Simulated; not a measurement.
# Ce2Hg4, r2SCAN: a self-consistent calculation at fixed positions

Program: an electronic-structure code (development build), plane waves with its own PAW datasets. The cell is strained, with displaced atoms. It was generated, and needn't be a real material.

## Input

Lengths are in Å, energies in eV and positions fractional. Keys for the starting density, mixing and convergence are left out.

```yaml
crystal:
  lattice:
    - [4.852727, -0.026258, -0.000134]
    - [-2.449103, 4.264499, -0.060555]
    - [-0.000192, -0.100284, 6.987849]
  atoms:
    - { symbol: Ce, position: [0.014577, 0.991852, 0.025682] }
    - { symbol: Ce, position: [0.036171, 0.996826, 0.503388] }
    - { symbol: Hg, position: [0.314021, 0.659176, 0.258273] }
    - { symbol: Hg, position: [0.354805, 0.65489, 0.734993] }
    - { symbol: Hg, position: [0.651143, 0.327742, 0.268528] }
    - { symbol: Hg, position: [0.640955, 0.327311, 0.736714] }
kpoints:
  mp_grid: { grid: [4, 4, 3], shift: [0.5, 0.5, 0.0] }
magnetization:
  spin_polarized: false
scf:
  occupations: { method: fermi_dirac }
  lower_state_search: standard
hamiltonian:
  pseudopotentials: { kind: paw }
  xc: r2scan
basis:
  ecutwfc: 500
```

## Result

- Free energy: -68492.6085 eV per cell, -11415.4348 eV per atom (its zero depends on the PAW datasets)
- Energy extrapolated to zero smearing: -68492.3756 eV per cell
- Valence electrons: 104
- k-points at the start of the run: 24
- Spin: not polarised

Electrons near each atom are the smooth valence density's integral over a sphere (radii in Å: Ce 1.40, Hg 1.40). The spheres may overlap, only waves up to 11 Å⁻¹ are summed, and the values aren't ionic charges.

| Atom | Electrons |
|---|---|
| Ce 1 | 9.30 |
| Ce 2 | 9.37 |
| Hg 3 | 18.79 |
| Hg 4 | 18.77 |
| Hg 5 | 18.80 |
| Hg 6 | 18.79 |

Long-wave Fourier components of the smooth valence density, as the integral over the cell of the density times exp(-iG·r), in electrons:

| h k l | d, Å | Re | Im |
|---|---|---|---|
| 0 0 1 | 6.986 | -6.43 | -1.35 |
| 0 1 0 | 4.250 | -17.6 | -1.05 |
| 1 -1 0 | 4.234 | -12.8 | -3.41 |
| 1 0 0 | 4.195 | -20.6 | -4.20 |
| 0 1 -1 | 3.678 | 2.05 | 2.14 |
| 1 -1 1 | 3.643 | 0.61 | 4.90 |
| 1 0 -1 | 3.619 | 4.31 | 5.01 |
| 1 -1 -1 | 3.599 | 3.51 | -2.22 |
| 0 1 1 | 3.586 | 2.73 | -0.17 |
| 1 0 1 | 3.574 | 1.43 | -4.41 |
| 0 0 2 | 3.493 | -44.1 | -2.35 |
| 0 1 -2 | 2.737 | 28.9 | 2.35 |
| 1 -1 2 | 2.713 | 27.7 | -2.89 |
| 1 0 -2 | 2.703 | 33.2 | 1.25 |

This state isn't known to be the ground state. Spin polarisation was switched off, and a magnetic state may lie much lower.
